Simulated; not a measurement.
# V8C4, r2SCAN +U: a self-consistent calculation at fixed positions

Program: an electronic-structure code (development build), plane waves with its own PAW datasets. The cell is strained, with displaced atoms. It was generated, and needn't be a real material.

## Input

Lengths are in Å, energies in eV and positions fractional. Keys for the starting density, mixing and convergence are left out.

```yaml
crystal:
  lattice:
    - [4.610307, -0.039985, -0.073476]
    - [-0.05029, 6.010955, 0.1378]
    - [-0.08086, 0.120575, 5.064689]
  atoms:
    - { symbol: V, position: [0.237674, 0.137578, 0.097821] }
    - { symbol: V, position: [0.254921, 0.37836, 0.568381] }
    - { symbol: V, position: [0.743634, 0.38371, 0.90278] }
    - { symbol: V, position: [0.757857, 0.141139, 0.419062] }
    - { symbol: V, position: [0.752663, 0.887428, 0.924683] }
    - { symbol: V, position: [0.728718, 0.627174, 0.429321] }
    - { symbol: V, position: [0.265247, 0.629473, 0.067002] }
    - { symbol: V, position: [0.255603, 0.852027, 0.581557] }
    - { symbol: C, position: [0.999488, 0.388263, 0.233158] }
    - { symbol: C, position: [0.469993, 0.136809, 0.744341] }
    - { symbol: C, position: [0.003069, 0.605613, 0.761823] }
    - { symbol: C, position: [0.506378, 0.873406, 0.242604] }
kpoints:
  mp_grid: { grid: [4, 3, 4], shift: [0.0, 0.0, 0.5] }
magnetization:
  spin_polarized: false
scf:
  occupations: { method: fermi_dirac, width: 0.0482 }
  lower_state_search: "off"
hamiltonian:
  pseudopotentials: { kind: paw }
  xc: r2scan
  hubbard:
    projectors: all-electron-ortho-atomic
    sites: [{ species: V, l: d, u: 4.28, j: 0.56 }]
basis:
  ecutwfc: 500
```

## Result

- Free energy: -24314.1357 eV per cell, -2026.1780 eV per atom (its zero depends on the PAW datasets)
- Energy extrapolated to zero smearing: -24314.1173 eV per cell
- Valence electrons: 120
- k-points at the start of the run: 24
- Spin: not polarised

Electrons near each atom are the smooth valence density's integral over a sphere (radii in Å: V 1.40, C 1.06). The spheres may overlap, only waves up to 11 Å⁻¹ are summed, and the values aren't ionic charges.

| Atom | Electrons |
|---|---|
| V 1 | 12.47 |
| V 2 | 12.73 |
| V 3 | 12.75 |
| V 4 | 12.41 |
| V 5 | 12.39 |
| V 6 | 12.55 |
| V 7 | 12.73 |
| V 8 | 12.45 |
| C 9 | 4.12 |
| C 10 | 4.03 |
| C 11 | 4.18 |
| C 12 | 4.10 |

Eigenvalues of the Hubbard occupation matrices (for one spin):

- V 1 3d: 0.17 0.26 0.37 0.45 0.64
- V 2 3d: 0.23 0.25 0.41 0.46 0.56
- V 3 3d: 0.18 0.24 0.35 0.48 0.64
- V 4 3d: 0.21 0.26 0.42 0.46 0.55
- V 5 3d: 0.19 0.27 0.33 0.44 0.65
- V 6 3d: 0.23 0.28 0.41 0.46 0.53
- V 7 3d: 0.17 0.24 0.37 0.45 0.66
- V 8 3d: 0.26 0.28 0.33 0.47 0.54

Long-wave Fourier components of the smooth valence density, as the integral over the cell of the density times exp(-iG·r), in electrons:

| h k l | d, Å | Re | Im |
|---|---|---|---|
| 0 1 0 | 6.005 | -3.14 | -0.25 |
| 0 0 1 | 5.059 | -0.67 | 0.39 |
| 1 0 0 | 4.608 | -1.97 | -0.57 |
| 0 1 1 | 3.960 | -0.21 | -1.67 |
| 0 1 -1 | 3.784 | 2.98 | 2.54 |
| 1 -1 0 | 3.684 | -6.47 | 3.11 |
| 1 1 0 | 3.628 | -4.34 | -1.37 |
| 1 0 -1 | 3.461 | 2.43 | 0.13 |
| 1 0 1 | 3.355 | 0.27 | -0.12 |
| 1 -1 -1 | 3.057 | -7.50 | 3.35 |
| 0 2 0 | 3.003 | -2.84 | -0.16 |
| 1 1 1 | 2.953 | -8.15 | 2.23 |
| 1 1 -1 | 2.944 | 6.30 | -0.25 |
| 1 -1 1 | 2.905 | 8.11 | -1.90 |

This state isn't known to be the ground state.
